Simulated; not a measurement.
# InLa3, a composed functional: a self-consistent calculation at fixed positions

Program: an electronic-structure code (development build), plane waves with its own PAW datasets. The cell is a known structure type with other elements put in, at an estimated volume. It was generated, and needn't be a real material.

## Input

Lengths are in Å, energies in eV and positions fractional. Keys for the starting density, mixing and convergence are left out.

```yaml
crystal:
  lattice:
    - [0.0, 4.121071, 4.121071]
    - [4.121071, 0.0, 4.121071]
    - [4.121071, 4.121071, 0.0]
  atoms:
    - { symbol: In, position: [0.0, 0.0, 0.0] }
    - { symbol: La, position: [0.25, 0.25, 0.25] }
    - { symbol: La, position: [0.75, 0.75, 0.75] }
    - { symbol: La, position: [0.5, 0.5, 0.5] }
kpoints:
  mp_grid: { grid: [4, 4, 4], shift: [0.0, 0.0, 0.0] }
magnetization:
  spin_polarized: false
scf:
  occupations: { method: gaussian, width: 0.1303 }
  lower_state_search: "off"
hamiltonian:
  pseudopotentials: { kind: paw }
  xc: { exchange: r2scan, correlation: pbe }
basis:
  ecutwfc: 500
```

## Result

- Free energy: -24403.9961 eV per cell, -6100.9990 eV per atom (its zero depends on the PAW datasets)
- Energy extrapolated to zero smearing: -24403.9673 eV per cell
- Valence electrons: 46
- k-points at the start of the run: 8
- Spin: not polarised

Electrons near each atom are the smooth valence density's integral over a sphere (radii in Å: In 1.40, La 1.40). The spheres may overlap, only waves up to 11 Å⁻¹ are summed, and the values aren't ionic charges.

| Atom | Electrons |
|---|---|
| In 1 | 11.37 |
| La 2 | 8.21 |
| La 3 | 8.21 |
| La 4 | 8.26 |

Long-wave Fourier components of the smooth valence density, as its integral over the cell times exp(-iG·r), in electrons:

| h k l | d, Å | Re | Im |
|---|---|---|---|
| 0 0 1 | 4.759 | 3.35 | 0.00 |
| 0 1 0 | 4.759 | 3.35 | 0.00 |
| 1 0 0 | 4.759 | 3.35 | 0.00 |
| 1 1 1 | 4.759 | 3.35 | 0.00 |
| 0 1 1 | 4.121 | 3.47 | 0.00 |
| 1 0 1 | 4.121 | 3.47 | 0.00 |
| 1 1 0 | 4.121 | 3.47 | 0.00 |
| 1 2 1 | 2.914 | 18.4 | 0.00 |
| 2 1 1 | 2.914 | 18.4 | 0.00 |
| 0 1 -1 | 2.914 | 18.4 | 0.00 |
| 1 0 -1 | 2.914 | 18.4 | 0.00 |
| 1 1 2 | 2.914 | 18.4 | 0.00 |
| 1 -1 0 | 2.914 | 18.4 | 0.00 |
| 0 1 2 | 2.485 | 3.46 | 0.00 |

This state isn't known to be the ground state.
